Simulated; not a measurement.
# F2, a composed functional: a self-consistent calculation at fixed positions

Program: an electronic-structure code (development build), plane waves with its own PAW datasets. The cell is a known structure type with other elements put in, at an estimated volume. It was generated, and needn't be a real material.

## Input

Lengths are in Å, energies in eV and positions fractional. Keys for the starting density, mixing and convergence are left out.

```yaml
crystal:
  lattice:
    - [1.293829, 2.240974, 0.0]
    - [-1.293829, 2.240974, 0.0]
    - [0.0, 0.0, 8.346945]
  atoms:
    - { symbol: F, position: [0.33333, 0.33334, 0.25] }
    - { symbol: F, position: [0.66666, 0.66667, 0.75] }
kpoints:
  mp_grid: { grid: [8, 8, 2], shift: [0.0, 0.0, 0.0] }
magnetization:
  spin_polarized: false
scf:
  occupations: { method: fermi_dirac }
  lower_state_search: "off"
hamiltonian:
  pseudopotentials: { kind: paw }
  xc: { exchange: rpbe, correlation: pbe }
basis:
  ecutwfc: 420
```

## Result

- Free energy: -1613.4072 eV per cell, -806.7036 eV per atom (its zero depends on the PAW datasets)
- Energy extrapolated to zero smearing: -1613.2864 eV per cell
- Valence electrons: 14
- k-points at the start of the run: 20
- Spin: not polarised

Electrons near each atom are the smooth valence density's integral over a sphere (radii in Å: F 0.96). The spheres may overlap, only waves up to 11 Å⁻¹ are summed, and the values aren't ionic charges.

| Atom | Electrons |
|---|---|
| F 1 | 6.24 |
| F 2 | 6.24 |

Long-wave Fourier components of the smooth valence density, as its integral over the cell times exp(-iG·r), in electrons:

| h k l | d, Å | Re | Im |
|---|---|---|---|
| 0 0 2 | 4.173 | -11.9 | 0.00 |
| 0 1 0 | 2.241 | -4.31 | 0.00 |
| 1 0 0 | 2.241 | -4.31 | 0.00 |
| 1 1 0 | 2.241 | -4.31 | 0.00 |
| 0 1 1 | 2.164 | -7.22 | 0.00 |
| 0 1 -1 | 2.164 | 7.22 | 0.00 |
| 1 0 1 | 2.164 | -7.22 | 0.00 |
| 1 0 -1 | 2.164 | 7.22 | 0.00 |
| 1 1 1 | 2.164 | 7.22 | 0.00 |
| 1 1 -1 | 2.164 | -7.22 | 0.00 |
| 0 0 4 | 2.087 | 7.85 | 0.00 |
| 0 1 2 | 1.974 | 3.79 | 0.00 |
| 0 1 -2 | 1.974 | 3.79 | 0.00 |
| 1 0 2 | 1.974 | 3.79 | 0.00 |

This state isn't known to be the ground state.
